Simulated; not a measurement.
# Mn10Nb2, r2SCAN +U: a self-consistent calculation at fixed positions

Program: an electronic-structure code (development build), plane waves with its own PAW datasets. The cell is a known structure type with other elements put in, then strained and with its atoms displaced. It was generated, and needn't be a real material.

## Input

Lengths are in Å, energies in eV and positions fractional. Keys for the starting density, mixing and convergence are left out.

```yaml
crystal:
  lattice:
    - [5.075426, -0.054196, 0.066989]
    - [-2.584649, 4.399165, 0.013702]
    - [0.11065, 0.090017, 8.538538]
  atoms:
    - { symbol: Mn, position: [0.340625, 0.664281, 0.634057] }
    - { symbol: Mn, position: [0.702318, 0.361431, 0.144746] }
    - { symbol: Mn, position: [0.149321, 0.820696, 0.953656] }
    - { symbol: Mn, position: [0.330266, 0.140413, 0.460133] }
    - { symbol: Mn, position: [0.195616, 0.356446, 0.960758] }
    - { symbol: Mn, position: [0.814781, 0.171373, 0.439235] }
    - { symbol: Mn, position: [0.677258, 0.825805, 0.953854] }
    - { symbol: Mn, position: [0.85989, 0.685083, 0.451743] }
    - { symbol: Mn, position: [0.007842, 0.989728, 0.192853] }
    - { symbol: Mn, position: [0.007955, 0.008762, 0.683633] }
    - { symbol: Nb, position: [0.333572, 0.670867, 0.254356] }
    - { symbol: Nb, position: [0.669496, 0.333952, 0.749891] }
kpoints:
  mp_grid: { grid: [4, 4, 2], shift: [0.0, 0.5, 0.5] }
magnetization:
  spin_polarized: false
scf:
  occupations: { method: fermi_dirac }
  lower_state_search: "off"
hamiltonian:
  pseudopotentials: { kind: paw }
  xc: r2scan
  hubbard:
    projectors: all-electron-ortho-atomic
    sites:
      - { species: Mn, l: d, u_eff: 6.54 }
      - { species: Nb, l: d, u_eff: 2.03 }
basis:
  ecutwfc: 500
```

## Result

- Free energy: -48100.7699 eV per cell, -4008.3975 eV per atom (its zero depends on the PAW datasets)
- Energy extrapolated to zero smearing: -48100.6665 eV per cell
- Valence electrons: 176
- k-points at the start of the run: 16
- Spin: not polarised

Electrons near each atom are the smooth valence density's integral over a sphere (radii in Å: Mn 1.40, Nb 1.40). The spheres may overlap, only waves up to 11 Å⁻¹ are summed, and the values aren't ionic charges.

| Atom | Electrons |
|---|---|
| Mn 1 | 14.14 |
| Mn 2 | 14.18 |
| Mn 3 | 14.57 |
| Mn 4 | 14.70 |
| Mn 5 | 14.56 |
| Mn 6 | 14.56 |
| Mn 7 | 14.59 |
| Mn 8 | 14.66 |
| Mn 9 | 14.57 |
| Mn 10 | 14.55 |
| Nb 11 | 11.07 |
| Nb 12 | 11.04 |

Eigenvalues of the Hubbard occupation matrices (for one spin):

- Mn 1 3d: 0.03 0.04 0.93 0.94 0.94
- Mn 2 3d: 0.03 0.04 0.93 0.93 0.94
- Mn 3 3d: 0.05 0.07 0.92 0.92 0.94
- Mn 4 3d: 0.06 0.08 0.91 0.92 0.93
- Mn 5 3d: 0.05 0.07 0.92 0.93 0.94
- Mn 6 3d: 0.05 0.07 0.92 0.93 0.94
- Mn 7 3d: 0.04 0.07 0.92 0.93 0.94
- Mn 8 3d: 0.06 0.07 0.92 0.92 0.94
- Mn 9 3d: 0.05 0.07 0.91 0.93 0.94
- Mn 10 3d: 0.05 0.06 0.92 0.93 0.94
- Nb 11 4d: 0.34 0.36 0.39 0.50 0.66
- Nb 12 4d: 0.29 0.32 0.47 0.50 0.67

Long-wave Fourier components of the smooth valence density, as its integral over the cell times exp(-iG·r), in electrons:

| h k l | d, Å | Re | Im |
|---|---|---|---|
| 0 0 1 | 8.535 | -1.34 | -2.37 |
| 1 -1 0 | 4.430 | 13.6 | -4.09 |
| 0 1 0 | 4.370 | 13.5 | 4.86 |
| 1 0 0 | 4.347 | 18.2 | -0.23 |
| 0 0 2 | 4.267 | 21.1 | -0.21 |
| 1 -1 1 | 3.951 | -3.08 | 10.3 |
| 1 0 1 | 3.927 | 9.35 | -8.13 |
| 0 1 1 | 3.925 | -11.6 | 7.28 |
| 1 -1 -1 | 3.913 | 11.2 | 4.15 |
| 0 1 -1 | 3.856 | -0.93 | 7.86 |
| 1 0 -1 | 3.822 | -7.12 | -1.47 |
| 1 0 2 | 3.098 | -0.46 | -2.61 |
| 1 -1 2 | 3.092 | 3.06 | -2.37 |
| 0 1 2 | 3.087 | 1.31 | 6.85 |

A later search on this cell and these settings reached a state 26 meV per atom lower, so the state above isn't the ground state.
